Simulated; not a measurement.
# PrO3, PBE: a self-consistent calculation at fixed positions

Program: an electronic-structure code (development build), plane waves with its own PAW datasets. The cell is a crystal's, with a point defect. It was generated, and needn't be a real material.

## Input

Lengths are in Å, energies in eV and positions fractional. Keys for the starting density, mixing and convergence are left out.

```yaml
crystal:
  lattice:
    - [3.828896, -0.020129, -0.029223]
    - [-0.020129, 3.911393, 0.039671]
    - [-0.029223, 0.039671, 3.573418]
  atoms:
    - { symbol: Pr, position: [0.021627, 0.98597, 0.026345], spin: 2.0 }
    - { symbol: O, position: [0.489737, 0.52568, 0.018622] }
    - { symbol: O, position: [0.972334, 0.525098, 0.492835] }
    - { symbol: O, position: [0.493623, 0.026633, 0.483121] }
kpoints:
  mp_grid: { grid: [5, 5, 5], shift: [0.0, 0.5, 0.0] }
magnetization:
  spin_polarized: true
scf:
  occupations: { method: fermi_dirac, width: 0.1348 }
hamiltonian:
  pseudopotentials: { kind: paw }
  xc: pbe
basis:
  ecutwfc: 420
```

## Result

- Free energy: -8635.5276 eV per cell, -2158.8819 eV per atom (its zero depends on the PAW datasets)
- Energy extrapolated to zero smearing: -8635.3645 eV per cell
- Valence electrons: 31
- k-points at the start of the run: 63
- Spin: collinear
- Total spin moment of the cell: about -1.0 μB

Electrons near each atom are the smooth valence density's integral over a sphere (radii in Å: Pr 1.40, O 0.95). The spheres may overlap, only waves up to 11 Å⁻¹ are summed, and the values aren't ionic charges. The spin moments are the program's own, from other spheres that don't overlap.

| Atom | Electrons | Spin moment, μB |
|---|---|---|
| Pr 1 | 10.22 | 1.57 |
| O 2 | 5.33 | -1.03 |
| O 3 | 5.39 | -0.84 |
| O 4 | 5.41 | -0.78 |

Long-wave Fourier components of the smooth valence density, as its integral over the cell times exp(-iG·r), in electrons:

| h k l | d, Å | Re | Im |
|---|---|---|---|
| 0 1 0 | 3.911 | 2.49 | 1.45 |
| 1 0 0 | 3.828 | 2.22 | -0.68 |
| 0 0 1 | 3.572 | 1.86 | -2.44 |
| 1 -1 0 | 2.750 | 0.74 | -2.38 |
| 1 1 0 | 2.722 | 0.62 | -0.15 |
| 0 1 1 | 2.666 | 0.70 | 0.53 |
| 1 0 -1 | 2.633 | 0.62 | -1.35 |
| 0 1 -1 | 2.610 | 0.39 | 1.60 |
| 1 0 1 | 2.592 | 0.29 | -1.40 |
| 1 -1 -1 | 2.207 | 12.8 | 2.20 |
| 1 1 1 | 2.169 | 12.6 | -1.18 |
| 1 1 -1 | 2.161 | 12.6 | -0.46 |
| 1 -1 1 | 2.152 | 12.0 | 1.45 |
| 0 2 0 | 1.955 | 10.2 | -2.32 |

This state isn't known to be the ground state. An open f shell has many self-consistent states, and a run often ends in a higher one.
